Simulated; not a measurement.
# Cu4Sb2, PBE: a self-consistent calculation at fixed positions

Program: an electronic-structure code (development build), plane waves with its own PAW datasets. The cell is strained, with displaced atoms. It was generated, and needn't be a real material.

## Input

Lengths are in Å, energies in eV and positions fractional. Keys for the starting density, mixing and convergence are left out.

```yaml
crystal:
  lattice:
    - [4.119924, -0.018167, 0.0906]
    - [-0.018167, 4.183195, -0.034026]
    - [0.138237, -0.051917, 6.137791]
  atoms:
    - { symbol: Cu, position: [0.97987, 0.993302, 0.007756] }
    - { symbol: Cu, position: [0.498709, 0.505548, 0.009451] }
    - { symbol: Cu, position: [0.003759, 0.484743, 0.264627] }
    - { symbol: Cu, position: [0.485222, 0.971215, 0.716402] }
    - { symbol: Sb, position: [0.985364, 0.468844, 0.707092] }
    - { symbol: Sb, position: [0.473256, 0.997454, 0.295859] }
kpoints:
  mp_grid: { grid: [5, 4, 3], shift: [0.5, 0.5, 0.5] }
magnetization:
  spin_polarized: false
scf:
  occupations: { method: fermi_dirac, width: 0.0116 }
  lower_state_search: "off"
hamiltonian:
  pseudopotentials: { kind: paw }
  xc: pbe
basis:
  ecutwfc: 420
```

## Result

- Free energy: -39469.2636 eV per cell, -6578.2106 eV per atom (its zero depends on the PAW datasets)
- Energy extrapolated to zero smearing: -39469.2626 eV per cell
- Valence electrons: 106
- k-points at the start of the run: 30
- Spin: not polarised

Electrons near each atom are the smooth valence density's integral over a sphere (radii in Å: Cu 1.40, Sb 1.40). The spheres may overlap, only waves up to 11 Å⁻¹ are summed, and the values aren't ionic charges.

| Atom | Electrons |
|---|---|
| Cu 1 | 18.59 |
| Cu 2 | 18.58 |
| Cu 3 | 18.51 |
| Cu 4 | 18.43 |
| Sb 5 | 13.07 |
| Sb 6 | 13.15 |

Long-wave Fourier components of the smooth valence density, as its integral over the cell times exp(-iG·r), in electrons:

| h k l | d, Å | Re | Im |
|---|---|---|---|
| 0 0 1 | 6.133 | 22.8 | -2.17 |
| 0 1 0 | 4.183 | 0.02 | 0.67 |
| 1 0 0 | 4.117 | 0.04 | -0.81 |
| 1 0 1 | 3.490 | 0.51 | -9.01 |
| 0 1 -1 | 3.482 | 0.12 | -10.3 |
| 0 1 1 | 3.430 | -4.13 | 12.8 |
| 1 0 -1 | 3.350 | 3.12 | 13.8 |
| 0 0 2 | 3.066 | -13.9 | -6.26 |
| 1 -1 0 | 2.946 | -17.2 | 4.44 |
| 1 1 0 | 2.922 | -16.4 | -6.94 |
| 1 -1 1 | 2.702 | 34.7 | 0.10 |
| 1 1 1 | 2.659 | 39.0 | 3.18 |
| 1 1 -1 | 2.618 | 31.6 | 4.37 |
| 1 -1 -1 | 2.612 | 36.7 | 2.81 |

This state isn't known to be the ground state.
